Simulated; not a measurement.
# La3Mg3Au3, a composed functional: a self-consistent calculation at fixed positions

Program: an electronic-structure code (development build), plane waves with its own PAW datasets. The cell is strained, with displaced atoms. It was generated, and needn't be a real material.

## Input

Lengths are in Å, energies in eV and positions fractional. Keys for the starting density, mixing and convergence are left out.

```yaml
crystal:
  lattice:
    - [7.851373, -0.232875, 0.171025]
    - [-4.127362, 6.905361, -0.224018]
    - [0.093318, -0.087266, 4.299131]
  atoms:
    - { symbol: La, position: [0.581418, 0.006428, 0.99825] }
    - { symbol: La, position: [0.414258, 0.421843, 0.996715] }
    - { symbol: La, position: [0.001265, 0.580558, 0.01082] }
    - { symbol: Mg, position: [0.234246, 0.999826, 0.497041] }
    - { symbol: Mg, position: [0.75896, 0.755435, 0.48564] }
    - { symbol: Mg, position: [0.000112, 0.233706, 0.483638] }
    - { symbol: Au, position: [0.335493, 0.663741, 0.49899] }
    - { symbol: Au, position: [0.662707, 0.328997, 0.50217] }
    - { symbol: Au, position: [0.003104, 0.008643, 0.000456] }
kpoints:
  mp_grid: { grid: [2, 2, 3], shift: [0, 0, 0] }
magnetization:
  spin_polarized: false
scf:
  occupations: { method: fermi_dirac }
hamiltonian:
  pseudopotentials: { kind: paw }
  xc: { exchange: pbe, correlation: pbe, exx: { coeff: 0.129 } }
basis:
  ecutwfc: 420
```

## Result

The hybrid ran on the mesh above. Its free energy and density were then corrected to a 3×3×4 mesh, by adding the change that a PBE run showed between the two meshes.

- Free energy: -63981.2615 eV per cell, -7109.0291 eV per atom (its zero depends on the PAW datasets)
- Valence electrons: 120
- k-points at the start of the run: 8
- Spin: not polarised

Electrons near each atom are the smooth valence density's integral over a sphere (radii in Å: La 1.40, Mg 1.40, Au 1.40). The spheres may overlap, only waves up to 11 Å⁻¹ are summed, and the values aren't ionic charges.

| Atom | Electrons |
|---|---|
| La 1 | 8.16 |
| La 2 | 8.17 |
| La 3 | 8.15 |
| Mg 4 | 8.96 |
| Mg 5 | 8.95 |
| Mg 6 | 8.99 |
| Au 7 | 17.91 |
| Au 8 | 17.91 |
| Au 9 | 17.90 |

Long-wave Fourier components of the smooth valence density, as its integral over the cell times exp(-iG·r), in electrons:

| h k l | d, Å | Re | Im |
|---|---|---|---|
| 1 -1 0 | 6.961 | 4.67 | 0.90 |
| 0 1 0 | 6.776 | 3.90 | -1.53 |
| 1 0 0 | 6.619 | 3.64 | -0.69 |
| 0 0 1 | 4.294 | -20.3 | -1.90 |
| 1 -2 0 | 4.016 | 28.6 | -4.19 |
| 2 -1 0 | 3.918 | 29.6 | 3.43 |
| 1 1 0 | 3.819 | 29.0 | -4.69 |
| 1 -1 1 | 3.751 | 14.6 | 0.10 |
| 0 1 -1 | 3.692 | 14.1 | -0.59 |
| 1 0 1 | 3.629 | 15.3 | -1.78 |
| 1 0 -1 | 3.576 | 14.5 | 1.07 |
| 0 1 1 | 3.565 | 14.6 | -0.71 |
| 1 -1 -1 | 3.565 | 12.8 | 1.12 |
| 2 -2 0 | 3.480 | 2.57 | 1.77 |

This state isn't known to be the ground state.
